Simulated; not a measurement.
# MnCo3F, PBE with on-site exact exchange: a self-consistent calculation at fixed positions

Program: an electronic-structure code (development build), plane waves with its own PAW datasets. The cell is a known structure type with other elements put in, at an estimated volume. It was generated, and needn't be a real material.

## Input

Lengths are in Å, energies in eV and positions fractional. Keys for the starting density, mixing and convergence are left out.

```yaml
crystal:
  lattice:
    - [3.64486479, 0.0, 0.0]
    - [0.0, 3.64486479, 0.0]
    - [0.0, 0.0, 3.64486479]
  atoms:
    - { symbol: Mn, position: [0.0, 0.0, 0.0] }
    - { symbol: Co, position: [0.0, 0.5, 0.5] }
    - { symbol: Co, position: [0.5, 0.0, 0.5] }
    - { symbol: Co, position: [0.5, 0.5, 0.0] }
    - { symbol: F, position: [0.5, 0.5, 0.5] }
kpoints:
  mp_grid: { grid: [5, 5, 5], shift: [0.5, 0.5, 0.5] }
magnetization:
  spin_polarized: true
scf:
  occupations: { method: fermi_dirac }
hamiltonian:
  pseudopotentials: { kind: paw }
  xc: pbe
  hubbard:
    projectors: all-electron-ortho-atomic
    sites:
      - { species: Co, l: d, exx: { coeff: 0.34 } }
      - { species: Mn, l: d, exx: { coeff: 0.25 } }
basis:
  ecutwfc: 420
```

## Result

- Free energy: -20030.9950 eV per cell, -4006.1990 eV per atom (its zero depends on the PAW datasets)
- Energy extrapolated to zero smearing: -20030.9701 eV per cell
- Valence electrons: 73
- k-points at the start of the run: 63 (the crystal's symmetry wasn't imposed)
- Spin: collinear
- Total spin moment of the cell: about -8.9 μB

Electrons near each atom are the smooth valence density's integral over a sphere (radii in Å: Mn 1.40, Co 1.39, F 0.96). The spheres may overlap, only waves up to 11 Å⁻¹ are summed, and the values aren't ionic charges. The spin moments are the program's own, from other spheres that don't overlap.

| Atom | Electrons | Spin moment, μB |
|---|---|---|
| Mn 1 | 14.75 | -3.88 |
| Co 2 | 17.70 | -1.58 |
| Co 3 | 17.70 | -1.58 |
| Co 4 | 17.70 | -1.58 |
| F 5 | 7.14 | 0.02 |

Long-wave Fourier components of the smooth valence density, as its integral over the cell times exp(-iG·r), in electrons:

| h k l | d, Å | Re | Im |
|---|---|---|---|
| 0 0 1 | 3.645 | -7.88 | 0.00 |
| 0 1 0 | 3.645 | -7.88 | 0.00 |
| 1 0 0 | 3.645 | -7.88 | 0.00 |
| 0 1 1 | 2.577 | 2.53 | 0.00 |
| 0 1 -1 | 2.577 | 2.53 | 0.00 |
| 1 0 1 | 2.577 | 2.53 | 0.00 |
| 1 0 -1 | 2.577 | 2.53 | 0.00 |
| 1 1 0 | 2.577 | 2.53 | 0.00 |
| 1 -1 0 | 2.577 | 2.53 | 0.00 |
| 1 1 1 | 2.104 | 33.8 | 0.00 |
| 1 1 -1 | 2.104 | 33.8 | 0.00 |
| 1 -1 1 | 2.104 | 33.8 | 0.00 |
| 1 -1 -1 | 2.104 | 33.8 | 0.00 |
| 0 0 2 | 1.822 | 36.8 | 0.00 |

This state isn't known to be the ground state.
